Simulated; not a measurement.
# ZrCo3B2, a composed functional: a self-consistent calculation at fixed positions

Program: an electronic-structure code (development build), plane waves with its own PAW datasets. The cell is strained, with displaced atoms. It was generated, and needn't be a real material.

## Input

Lengths are in Å, energies in eV and positions fractional. Keys for the starting density, mixing and convergence are left out.

```yaml
crystal:
  lattice:
    - [2.495416, 4.338649, -0.081905]
    - [-2.545739, 4.367703, -0.033033]
    - [-0.030582, -0.041524, 3.062331]
  atoms:
    - { symbol: Zr, position: [0.992144, 0.006154, 0.998945] }
    - { symbol: Co, position: [0.513101, 0.478379, 0.526174] }
    - { symbol: Co, position: [0.514647, 0.000421, 0.54897] }
    - { symbol: Co, position: [0.035744, 0.466136, 0.465646] }
    - { symbol: B, position: [0.364501, 0.348193, 0.995332] }
    - { symbol: B, position: [0.707007, 0.64695, 0.969238] }
kpoints:
  mp_grid: { grid: [3, 3, 4], shift: [0, 0, 0] }
magnetization:
  spin_polarized: false
scf:
  occupations: { method: gaussian, width: 0.0629 }
hamiltonian:
  pseudopotentials: { kind: paw }
  xc:
    exchange: pbe
    correlation: pbe
    exx: { coeff: 0.447, omega: 0.311 }
basis:
  ecutwfc: 420
```

## Result

The hybrid ran on the mesh above. Its free energy and density were then corrected to a 4×4×6 mesh, by adding the change that a PBE run showed between the two meshes.

- Free energy: -19867.3262 eV per cell, -3311.2210 eV per atom (its zero depends on the PAW datasets)
- Valence electrons: 69
- k-points at the start of the run: 19
- Spin: not polarised

Electrons near each atom are the smooth valence density's integral over a sphere (radii in Å: Zr 1.40, Co 1.39, B 1.15). The spheres may overlap, only waves up to 11 Å⁻¹ are summed, and the values aren't ionic charges.

| Atom | Electrons |
|---|---|
| Zr 1 | 9.76 |
| Co 2 | 17.56 |
| Co 3 | 17.29 |
| Co 4 | 17.42 |
| B 5 | 3.10 |
| B 6 | 2.85 |

Long-wave Fourier components of the smooth valence density, as its integral over the cell times exp(-iG·r), in electrons:

| h k l | d, Å | Re | Im |
|---|---|---|---|
| 0 1 0 | 4.384 | -8.46 | -5.53 |
| 1 1 0 | 4.352 | -8.16 | 2.83 |
| 1 0 0 | 4.339 | -8.66 | 0.13 |
| 0 0 1 | 3.061 | -28.7 | 3.66 |
| 1 0 -1 | 2.538 | 16.2 | 8.84 |
| 1 1 -1 | 2.536 | 14.9 | -2.32 |
| 1 2 0 | 2.527 | -5.09 | 0.69 |
| 1 -1 0 | 2.520 | -4.28 | 3.39 |
| 0 1 1 | 2.514 | 14.2 | 7.62 |
| 0 1 -1 | 2.506 | 15.0 | -0.23 |
| 2 1 0 | 2.502 | -5.18 | 0.33 |
| 1 1 1 | 2.473 | 14.0 | -0.73 |
| 1 0 1 | 2.466 | 13.4 | -6.78 |
| 0 2 0 | 2.192 | 33.0 | 6.75 |

This state isn't known to be the ground state.
